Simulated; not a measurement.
# Cd6P4, r2SCAN: a self-consistent calculation at fixed positions

Program: an electronic-structure code (development build), plane waves with its own PAW datasets. The cell is a crystal's, with a point defect. It was generated, and needn't be a real material.

## Input

Lengths are in Å, energies in eV and positions fractional. Keys for the starting density, mixing and convergence are left out.

```yaml
crystal:
  lattice:
    - [5.987169, -0.002949, 0.017469]
    - [-0.002949, 5.989772, -0.006332]
    - [0.017469, -0.006332, 6.006279]
  atoms:
    - { symbol: Cd, position: [0.031287, 0.498701, 0.500009] }
    - { symbol: Cd, position: [0.023604, 0.508984, 0.978866] }
    - { symbol: Cd, position: [0.512938, 0.015285, 0.520154] }
    - { symbol: Cd, position: [0.012832, 0.980414, 0.554992] }
    - { symbol: Cd, position: [0.526824, 0.969479, 0.032339] }
    - { symbol: P, position: [0.505688, 0.464307, 0.965498] }
    - { symbol: P, position: [0.241713, 0.270972, 0.314211] }
    - { symbol: Cd, position: [0.250994, 0.768885, 0.749924] }
    - { symbol: P, position: [0.733212, 0.7541, 0.296081] }
    - { symbol: P, position: [0.794378, 0.212418, 0.778914] }
kpoints:
  mp_grid: { grid: [3, 3, 3], shift: [0.0, 0.0, 0.5] }
magnetization:
  spin_polarized: false
scf:
  occupations: { method: gaussian, width: 0.0987 }
  lower_state_search: "off"
hamiltonian:
  pseudopotentials: { kind: paw }
  xc: r2scan
total_charge: -1
basis:
  ecutwfc: 500
```

## Result

- Free energy: -52628.0353 eV per cell, -5262.8035 eV per atom (its zero depends on the PAW datasets)
- Energy extrapolated to zero smearing: -52628.0264 eV per cell
- Valence electrons: 141
- k-points at the start of the run: 14
- Spin: not polarised

Electrons near each atom are the smooth valence density's integral over a sphere (radii in Å: Cd 1.40, P 1.39). The spheres may overlap, only waves up to 11 Å⁻¹ are summed, and the values aren't ionic charges.

| Atom | Electrons |
|---|---|
| Cd 1 | 19.17 |
| Cd 2 | 18.89 |
| Cd 3 | 19.05 |
| Cd 4 | 19.30 |
| Cd 5 | 18.91 |
| P 6 | 4.24 |
| P 7 | 4.80 |
| Cd 8 | 19.40 |
| P 9 | 4.63 |
| P 10 | 4.75 |

Long-wave Fourier components of the smooth valence density, as its integral over the cell times exp(-iG·r), in electrons:

| h k l | d, Å | Re | Im |
|---|---|---|---|
| 0 0 1 | 6.006 | -15.3 | 22.2 |
| 0 1 0 | 5.990 | 16.2 | 17.8 |
| 1 0 0 | 5.987 | 14.4 | -17.1 |
| 1 0 1 | 4.253 | -2.90 | 13.3 |
| 0 1 -1 | 4.246 | -4.98 | -1.56 |
| 0 1 1 | 4.237 | -30.5 | 7.21 |
| 1 -1 0 | 4.237 | -56.6 | 6.78 |
| 1 1 0 | 4.232 | -31.4 | 7.83 |
| 1 0 -1 | 4.228 | -31.8 | -4.61 |
| 1 -1 1 | 3.471 | -9.04 | -11.0 |
| 1 1 1 | 3.464 | -8.65 | 23.0 |
| 1 1 -1 | 3.455 | -10.2 | -28.7 |
| 1 -1 -1 | 3.453 | -15.5 | 22.6 |
| 0 0 2 | 3.003 | 45.9 | -10.1 |

This state isn't known to be the ground state.
